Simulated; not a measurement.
# Rh6Pt2, a composed functional: a self-consistent calculation at fixed positions

Program: an electronic-structure code (development build), plane waves with its own PAW datasets. The cell is a crystal's, with a point defect. It was generated, and needn't be a real material.

## Input

Lengths are in Å, energies in eV and positions fractional. Keys for the starting density, mixing and convergence are left out.

```yaml
crystal:
  lattice:
    - [7.523955, -0.148792, 0.296634]
    - [-0.074396, 3.823962, -0.010127]
    - [0.148317, -0.010127, 3.753978]
  atoms:
    - { symbol: Rh, position: [0.018522, 0.492866, 0.488679] }
    - { symbol: Pt, position: [0.532443, 0.492343, 0.523559] }
    - { symbol: Rh, position: [0.247074, 0.016853, 0.542204] }
    - { symbol: Rh, position: [0.752439, 0.007223, 0.410626] }
    - { symbol: Rh, position: [0.257808, 0.549875, 0.997106] }
    - { symbol: Rh, position: [0.732381, 0.511455, 9.8e-05] }
    - { symbol: Pt, position: [0.002637, 0.010626, 0.998749] }
    - { symbol: Rh, position: [0.503294, 0.942003, 0.989402] }
kpoints:
  mp_grid: { grid: [3, 5, 5], shift: [0.5, 0.0, 0.0] }
magnetization:
  spin_polarized: false
scf:
  occupations: { method: fermi_dirac }
  lower_state_search: "off"
hamiltonian:
  pseudopotentials: { kind: paw }
  xc: { exchange: { slater: 0.2, rpw86: 0.8 }, correlation: pbe }
basis:
  ecutwfc: 420
```

## Result

- Free energy: -63437.4351 eV per cell, -7929.6794 eV per atom (its zero depends on the PAW datasets)
- Energy extrapolated to zero smearing: -63437.2410 eV per cell
- Valence electrons: 138
- k-points at the start of the run: 38
- Spin: not polarised

Electrons near each atom are the smooth valence density's integral over a sphere (radii in Å: Rh 1.40, Pt 1.40). The spheres may overlap, only waves up to 11 Å⁻¹ are summed, and the values aren't ionic charges.

| Atom | Electrons |
|---|---|
| Rh 1 | 16.54 |
| Pt 2 | 17.52 |
| Rh 3 | 16.61 |
| Rh 4 | 16.82 |
| Rh 5 | 16.67 |
| Rh 6 | 16.85 |
| Pt 7 | 17.40 |
| Rh 8 | 16.78 |

Long-wave Fourier components of the smooth valence density, as its integral over the cell times exp(-iG·r), in electrons:

| h k l | d, Å | Re | Im |
|---|---|---|---|
| 1 0 0 | 7.502 | -1.71 | 1.47 |
| 0 1 0 | 3.822 | -0.25 | 5.33 |
| 2 0 0 | 3.751 | -0.32 | -10.5 |
| 0 0 1 | 3.745 | 2.49 | -1.21 |
| 1 0 1 | 3.462 | 7.25 | -2.98 |
| 1 -1 0 | 3.460 | 1.37 | 3.82 |
| 1 1 0 | 3.353 | 5.28 | -6.64 |
| 1 0 -1 | 3.250 | -10.8 | 3.54 |
| 2 0 1 | 2.761 | 0.28 | 8.24 |
| 2 -1 0 | 2.731 | 0.03 | 6.88 |
| 0 1 -1 | 2.679 | 1.77 | 11.5 |
| 0 1 1 | 2.671 | 1.35 | 5.85 |
| 2 1 0 | 2.626 | -0.62 | 6.13 |
| 1 -1 1 | 2.592 | 6.75 | 7.49 |

This state isn't known to be the ground state.
